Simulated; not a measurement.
# NdGe2Pd2, r2SCAN: a self-consistent calculation at fixed positions

Program: an electronic-structure code (development build), plane waves with its own PAW datasets. The cell is a known structure type with other elements put in, at an estimated volume. It was generated, and needn't be a real material.

## Input

Lengths are in Å, energies in eV and positions fractional. Keys for the starting density, mixing and convergence are left out.

```yaml
crystal:
  lattice:
    - [0.0, 4.447867, 0.0]
    - [4.447867, 0.0, 0.0]
    - [2.223933, 2.223933, -5.191652]
  atoms:
    - { symbol: Nd, position: [0.0, 0.0, 0.0] }
    - { symbol: Ge, position: [0.375, 0.375, 0.25] }
    - { symbol: Ge, position: [0.625, 0.625, 0.75] }
    - { symbol: Pd, position: [0.75, 0.25, 0.5] }
    - { symbol: Pd, position: [0.25, 0.75, 0.5] }
kpoints:
  mp_grid: { grid: [5, 5, 4], shift: [0.5, 0.5, 0.0] }
magnetization:
  spin_polarized: false
scf:
  occupations: { method: cold, width: 0.0597 }
hamiltonian:
  pseudopotentials: { kind: paw }
  xc: r2scan
basis:
  ecutwfc: 500
```

## Result

- Free energy: -29923.4395 eV per cell, -5984.6879 eV per atom (its zero depends on the PAW datasets)
- Energy extrapolated to zero smearing: -29923.4357 eV per cell
- Valence electrons: 78
- k-points at the start of the run: 51 (the crystal's symmetry wasn't imposed)
- Spin: not polarised

Electrons near each atom are the smooth valence density's integral over a sphere (radii in Å: Nd 1.40, Ge 1.40, Pd 1.40). The spheres may overlap, only waves up to 11 Å⁻¹ are summed, and the values aren't ionic charges.

| Atom | Electrons |
|---|---|
| Nd 1 | 11.36 |
| Ge 2 | 13.03 |
| Ge 3 | 13.03 |
| Pd 4 | 17.38 |
| Pd 5 | 17.38 |

Long-wave Fourier components of the smooth valence density, as its integral over the cell times exp(-iG·r), in electrons:

| h k l | d, Å | Re | Im |
|---|---|---|---|
| 0 0 1 | 5.192 | -20.5 | 0.00 |
| 0 1 0 | 4.088 | -7.01 | 0.00 |
| 1 0 0 | 4.088 | -7.01 | 0.00 |
| 0 1 1 | 4.088 | -7.01 | 0.00 |
| 1 0 1 | 4.088 | -7.01 | 0.00 |
| 1 -1 0 | 3.145 | 2.46 | 0.00 |
| 1 1 1 | 3.145 | 2.47 | 0.00 |
| 0 1 -1 | 2.732 | 18.6 | 0.00 |
| 1 0 -1 | 2.732 | 18.6 | 0.00 |
| 0 1 2 | 2.732 | 18.6 | 0.00 |
| 1 0 2 | 2.732 | 18.6 | 0.00 |
| 1 1 0 | 2.690 | 26.8 | 0.00 |
| 1 -1 1 | 2.690 | 26.8 | 0.00 |
| 1 -1 -1 | 2.690 | 26.8 | 0.00 |

This state isn't known to be the ground state.
